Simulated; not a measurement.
# N4Nb3, r2SCAN: a self-consistent calculation at fixed positions

Program: an electronic-structure code (development build), plane waves with its own PAW datasets. The cell is a known structure type with other elements put in, then strained and with its atoms displaced. It was generated, and needn't be a real material.

## Input

Lengths are in Å, energies in eV and positions fractional. Keys for the starting density, mixing and convergence are left out.

```yaml
crystal:
  lattice:
    - [4.024424, -0.022434, 0.025034]
    - [-0.022434, 4.000287, 0.012898]
    - [0.025034, 0.012898, 3.982043]
  atoms:
    - { symbol: "N", position: [0.525312, 0.53314, 0.497142] }
    - { symbol: "N", position: [0.49002, 0.016743, 0.998215] }
    - { symbol: "N", position: [0.019494, 0.504262, 0.990056] }
    - { symbol: "N", position: [0.992514, 0.018321, 0.501001] }
    - { symbol: Nb, position: [0.508633, 0.498548, 0.992981] }
    - { symbol: Nb, position: [0.991413, 0.501213, 0.515925] }
    - { symbol: Nb, position: [0.48442, 0.994269, 0.51134] }
kpoints:
  mp_grid: { grid: [5, 5, 5], shift: [0.5, 0.5, 0.0] }
magnetization:
  spin_polarized: false
scf:
  occupations: { method: fermi_dirac }
  lower_state_search: "off"
hamiltonian:
  pseudopotentials: { kind: paw }
  xc: r2scan
basis:
  ecutwfc: 500
```

## Result

- Free energy: -15232.8489 eV per cell, -2176.1213 eV per atom (its zero depends on the PAW datasets)
- Energy extrapolated to zero smearing: -15232.8249 eV per cell
- Valence electrons: 59
- k-points at the start of the run: 63
- Spin: not polarised

Electrons near each atom are the smooth valence density's integral over a sphere (radii in Å: N 1.02, Nb 1.40). The spheres may overlap, only waves up to 11 Å⁻¹ are summed, and the values aren't ionic charges.

| Atom | Electrons |
|---|---|
| N 1 | 5.73 |
| N 2 | 5.35 |
| N 3 | 5.34 |
| N 4 | 5.32 |
| Nb 5 | 12.84 |
| Nb 6 | 12.95 |
| Nb 7 | 12.91 |

Long-wave Fourier components of the smooth valence density, as its integral over the cell times exp(-iG·r), in electrons:

| h k l | d, Å | Re | Im |
|---|---|---|---|
| 1 0 0 | 4.024 | -8.59 | 0.17 |
| 0 1 0 | 4.000 | -8.59 | 0.33 |
| 0 0 1 | 3.982 | -8.57 | 2.18 |
| 1 -1 0 | 2.853 | -6.38 | -0.74 |
| 1 0 1 | 2.848 | -6.41 | -0.53 |
| 0 1 1 | 2.831 | -6.41 | -1.49 |
| 1 1 0 | 2.821 | -6.44 | -2.24 |
| 0 1 -1 | 2.813 | -6.35 | -0.34 |
| 1 0 -1 | 2.813 | -6.37 | -0.82 |
| 1 -1 1 | 2.324 | 3.89 | -1.34 |
| 1 1 1 | 2.317 | 3.96 | 1.50 |
| 1 -1 -1 | 2.314 | 3.74 | 0.39 |
| 1 1 -1 | 2.287 | 3.78 | 3.15 |
| 2 0 0 | 2.012 | 19.9 | -0.03 |

This state isn't known to be the ground state.
